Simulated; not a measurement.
# NiBr2, r2SCAN: a self-consistent calculation at fixed positions

Program: an electronic-structure code (development build), plane waves with its own PAW datasets. The cell is a known structure type with other elements put in, then strained and with its atoms displaced. It was generated, and needn't be a real material.

## Input

Lengths are in Å, energies in eV and positions fractional. Keys for the starting density, mixing and convergence are left out.

```yaml
crystal:
  lattice:
    - [1.706887, 3.192772, -0.024523]
    - [-1.827005, 3.262122, 0.010896]
    - [-0.059178, -0.013145, 6.150556]
  atoms:
    - { symbol: Ni, position: [0.022269, 0.006515, 0.034026] }
    - { symbol: Br, position: [0.320249, 0.379275, 0.231237] }
    - { symbol: Br, position: [0.721408, 0.614468, 0.767956] }
kpoints:
  mp_grid: { grid: [6, 6, 3], shift: [0.5, 0.0, 0.5] }
magnetization:
  spin_polarized: false
scf:
  occupations: { method: fermi_dirac }
  lower_state_search: "off"
hamiltonian:
  pseudopotentials: { kind: paw }
  xc: r2scan
basis:
  ecutwfc: 500
```

## Result

- Free energy: -11431.7999 eV per cell, -3810.6000 eV per atom (its zero depends on the PAW datasets)
- Energy extrapolated to zero smearing: -11431.7081 eV per cell
- Valence electrons: 32
- k-points at the start of the run: 54
- Spin: not polarised

Electrons near each atom are the smooth valence density's integral over a sphere (radii in Å: Ni 1.38, Br 1.40). The spheres may overlap, only waves up to 11 Å⁻¹ are summed, and the values aren't ionic charges.

| Atom | Electrons |
|---|---|
| Ni 1 | 17.46 |
| Br 2 | 6.18 |
| Br 3 | 6.05 |

Long-wave Fourier components of the smooth valence density, as the integral over the cell of the density times exp(-iG·r), in electrons:

| h k l | d, Å | Re | Im |
|---|---|---|---|
| 0 0 1 | 6.150 | 17.5 | -3.46 |
| 1 1 0 | 3.226 | 11.1 | -2.21 |
| 0 1 0 | 3.149 | 9.25 | -0.67 |
| 0 0 2 | 3.075 | 6.74 | -5.74 |
| 1 0 0 | 3.049 | 11.8 | -1.68 |
| 1 1 -1 | 2.862 | 8.33 | 1.01 |
| 1 1 1 | 2.851 | 16.5 | -5.58 |
| 0 1 1 | 2.820 | 8.92 | -3.41 |
| 0 1 -1 | 2.786 | 15.7 | 2.33 |
| 1 0 -1 | 2.753 | 17.2 | 0.41 |
| 1 0 1 | 2.711 | 7.62 | -3.90 |
| 1 1 -2 | 2.231 | 11.5 | 2.78 |
| 1 1 2 | 2.220 | 10.9 | -6.72 |
| 0 1 2 | 2.217 | 11.5 | -5.13 |

This state isn't known to be the ground state. Spin polarisation was switched off, and a magnetic state may lie much lower.
